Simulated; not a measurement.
# C2Tb, a composed functional: a self-consistent calculation at fixed positions

Program: an electronic-structure code (development build), plane waves with its own PAW datasets. The cell matches entry 1528324 of the Crystallography Open Database, at 1.035 times its volume per atom.

## Input

Lengths are in Å, energies in eV and positions fractional. Keys for the starting density, mixing and convergence are left out.

```yaml
crystal:
  lattice:
    - [0.0, 3.720419, 0.0]
    - [3.720419, 0.0, 0.0]
    - [1.86021, 1.86021, -3.138788]
  atoms:
    - { symbol: C, position: [0.396, 0.396, 0.208] }
    - { symbol: C, position: [0.604, 0.604, 0.792] }
    - { symbol: Tb, position: [0.0, 0.0, 0.0] }
kpoints:
  mp_grid: { grid: [6, 6, 6], shift: [0.0, 0.0, 0.5] }
magnetization:
  spin_polarized: false
scf:
  occupations: { method: fermi_dirac }
  lower_state_search: standard
hamiltonian:
  pseudopotentials: { kind: paw }
  xc: { exchange: r2scan, correlation: pbe }
basis:
  ecutwfc: 500
```

## Result

- Free energy: -10454.7422 eV per cell, -3484.9141 eV per atom (its zero depends on the PAW datasets)
- Energy extrapolated to zero smearing: -10454.7036 eV per cell
- Valence electrons: 27
- k-points at the start of the run: 108 (the crystal's symmetry wasn't imposed)
- Spin: not polarised

Electrons near each atom are the smooth valence density's integral over a sphere (radii in Å: C 1.06, Tb 1.40). The spheres may overlap, only waves up to 11 Å⁻¹ are summed, and the values aren't ionic charges.

| Atom | Electrons |
|---|---|
| C 1 | 4.22 |
| C 2 | 4.22 |
| Tb 3 | 16.78 |

Long-wave Fourier components of the smooth valence density, as its integral over the cell times exp(-iG·r), in electrons:

| h k l | d, Å | Re | Im |
|---|---|---|---|
| 0 1 1 | 3.201 | 8.13 | 0.00 |
| 1 0 1 | 3.201 | 8.13 | 0.00 |
| 0 1 0 | 3.201 | 8.13 | 0.00 |
| 1 0 0 | 3.201 | 8.13 | 0.00 |
| 0 0 1 | 3.139 | 13.0 | 0.00 |
| 1 -1 0 | 2.631 | 14.6 | 0.00 |
| 1 1 1 | 2.631 | 14.6 | 0.00 |
| 1 1 2 | 2.016 | 8.37 | 0.00 |
| 1 -1 1 | 2.016 | 8.38 | 0.00 |
| 1 -1 -1 | 2.016 | 8.37 | 0.00 |
| 1 1 0 | 2.016 | 8.37 | 0.00 |
| 0 2 1 | 1.860 | 8.95 | 0.00 |
| 2 0 1 | 1.860 | 8.95 | 0.00 |
| 0 1 2 | 1.824 | 7.30 | 0.00 |

This state isn't known to be the ground state.
